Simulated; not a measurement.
# S6O2N4, r2SCAN: a self-consistent calculation at fixed positions

Program: an electronic-structure code (development build), plane waves with its own PAW datasets. The cell is a known structure type with other elements put in, at an estimated volume, with no exact symmetry. It was generated, and needn't be a real material.

## Input

Lengths are in Å, energies in eV and positions fractional. Keys for the starting density, mixing and convergence are left out.

```yaml
crystal:
  lattice:
    - [3.68389246, 4.52269528, 0.00468981]
    - [3.70311108, -4.53855617, 0.16770632]
    - [2.84510665, 0.10557181, -6.44208446]
  atoms:
    - { symbol: S, position: [0.442632, 0.267071, 0.796328] }
    - { symbol: S, position: [0.277507, 0.434057, 0.279901] }
    - { symbol: O, position: [0.212023, 0.171215, 0.986973] }
    - { symbol: O, position: [0.18649, 0.228689, 0.489405] }
    - { symbol: S, position: [0.448369, 0.970472, 0.667032] }
    - { symbol: S, position: [0.967442, 0.439173, 0.176276] }
    - { symbol: "N", position: [0.600078, 0.840658, 0.812279] }
    - { symbol: "N", position: [0.857503, 0.626499, 0.293665] }
    - { symbol: S, position: [0.746887, 0.978513, 0.910144] }
    - { symbol: S, position: [0.984996, 0.745574, 0.401369] }
    - { symbol: "N", position: [0.683176, 0.24565, 0.875824] }
    - { symbol: "N", position: [0.248507, 0.669534, 0.360934] }
kpoints:
  mp_grid: { grid: [4, 4, 3], shift: [0.0, 0.0, 0.5] }
magnetization:
  spin_polarized: false
scf:
  occupations: { method: methfessel_paxton, width: 0.0526 }
  lower_state_search: "off"
hamiltonian:
  pseudopotentials: { kind: paw }
  xc: r2scan
basis:
  ecutwfc: 500
```

## Result

- Free energy: -8102.7451 eV per cell, -675.2288 eV per atom (its zero depends on the PAW datasets)
- Energy extrapolated to zero smearing: -8102.7451 eV per cell
- Valence electrons: 68
- k-points at the start of the run: 26
- Spin: not polarised

Electrons near each atom are the smooth valence density's integral over a sphere (radii in Å: S 1.32, O 0.95, N 1.02). The spheres may overlap, only waves up to 11 Å⁻¹ are summed, and the values aren't ionic charges.

| Atom | Electrons |
|---|---|
| S 1 | 6.78 |
| S 2 | 6.69 |
| O 3 | 5.82 |
| O 4 | 5.77 |
| S 5 | 5.68 |
| S 6 | 5.80 |
| N 7 | 5.38 |
| N 8 | 5.57 |
| S 9 | 6.62 |
| S 10 | 6.92 |
| N 11 | 5.14 |
| N 12 | 5.21 |

Long-wave Fourier components of the smooth valence density, as its integral over the cell times exp(-iG·r), in electrons:

| h k l | d, Å | Re | Im |
|---|---|---|---|
| 0 0 1 | 6.504 | 1.18 | -0.84 |
| 0 1 0 | 5.498 | 0.54 | -6.06 |
| 1 0 0 | 5.405 | 0.40 | -6.42 |
| 1 0 1 | 5.036 | -12.6 | -9.83 |
| 0 1 1 | 4.959 | 13.2 | 10.3 |
| 1 -1 0 | 4.529 | 0.07 | 0.38 |
| 1 -1 1 | 3.779 | -1.81 | 1.96 |
| 0 1 -1 | 3.707 | -2.23 | -23.6 |
| 1 -1 -1 | 3.657 | 1.80 | 2.31 |
| 1 1 1 | 3.652 | 1.87 | -0.74 |
| 1 0 -1 | 3.620 | 2.51 | 24.0 |
| 1 1 0 | 3.413 | -15.4 | 4.29 |
| 1 0 2 | 3.298 | 3.24 | -8.02 |
| 0 0 2 | 3.252 | -2.76 | 15.6 |

This state isn't known to be the ground state.
